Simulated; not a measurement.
# Cu2O2, PBE +U: a self-consistent calculation at fixed positions

Program: an electronic-structure code (development build), plane waves with its own PAW datasets. The cell is a known structure type with other elements put in, at an estimated volume. It was generated, and needn't be a real material.

## Input

Lengths are in Å, energies in eV and positions fractional. Keys for the starting density, mixing and convergence are left out.

```yaml
crystal:
  lattice:
    - [4.25467487, 2.12733744, 2.12733744]
    - [2.12733744, 4.25467487, 2.12733744]
    - [2.12733744, 2.12733744, 4.25467487]
  atoms:
    - { symbol: Cu, position: [0.0, 0.0, 0.0], spin: 1.0 }
    - { symbol: Cu, position: [0.5, 0.5, 0.5], spin: 1.0 }
    - { symbol: O, position: [0.25, 0.25, 0.25] }
    - { symbol: O, position: [0.75, 0.75, 0.75] }
kpoints:
  mp_grid: { grid: [7, 7, 7], shift: [0.5, 0.5, 0.5] }
magnetization:
  spin_polarized: true
scf:
  occupations: { method: fermi_dirac }
hamiltonian:
  pseudopotentials: { kind: paw }
  xc: pbe
  hubbard:
    projectors: all-electron-ortho-atomic
    sites: [{ species: Cu, l: d, u_eff: 3.83 }]
basis:
  ecutwfc: 420
```

## Result

- Free energy: -14380.1654 eV per cell, -3595.0414 eV per atom (its zero depends on the PAW datasets)
- Energy extrapolated to zero smearing: -14380.1248 eV per cell
- Valence electrons: 50
- k-points at the start of the run: 44
- Spin: collinear
- Total spin moment of the cell: about 1.2 μB

Electrons near each atom are the smooth valence density's integral over a sphere (radii in Å: Cu 1.40, O 0.95). The spheres may overlap, only waves up to 11 Å⁻¹ are summed, and the values aren't ionic charges. The spin moments are the program's own, from other spheres that don't overlap.

| Atom | Electrons | Spin moment, μB |
|---|---|---|
| Cu 1 | 18.58 | 0.35 |
| Cu 2 | 18.58 | 0.35 |
| O 3 | 5.57 | 0.26 |
| O 4 | 5.57 | 0.26 |

Long-wave Fourier components of the smooth valence density, as its integral over the cell times exp(-iG·r), in electrons:

| h k l | d, Å | Re | Im |
|---|---|---|---|
| 2 2 2 | 2.456 | 18.7 | 0.00 |
| 0 1 1 | 2.456 | 18.7 | 0.00 |
| 1 0 1 | 2.456 | 18.7 | 0.00 |
| 1 1 0 | 2.456 | 18.7 | 0.00 |
| 1 1 2 | 2.127 | 30.4 | 0.00 |
| 1 2 1 | 2.127 | 30.4 | 0.00 |
| 2 1 1 | 2.127 | 30.4 | 0.00 |
| 3 3 2 | 1.504 | 20.9 | 0.00 |
| 2 3 3 | 1.504 | 20.9 | 0.00 |
| 3 2 3 | 1.504 | 20.9 | 0.00 |
| 0 1 -1 | 1.504 | 20.9 | 0.00 |
| 1 0 -1 | 1.504 | 20.9 | 0.00 |
| 1 -1 0 | 1.504 | 20.9 | 0.00 |
| 3 4 3 | 1.283 | 11.6 | 0.00 |

This state isn't known to be the ground state.
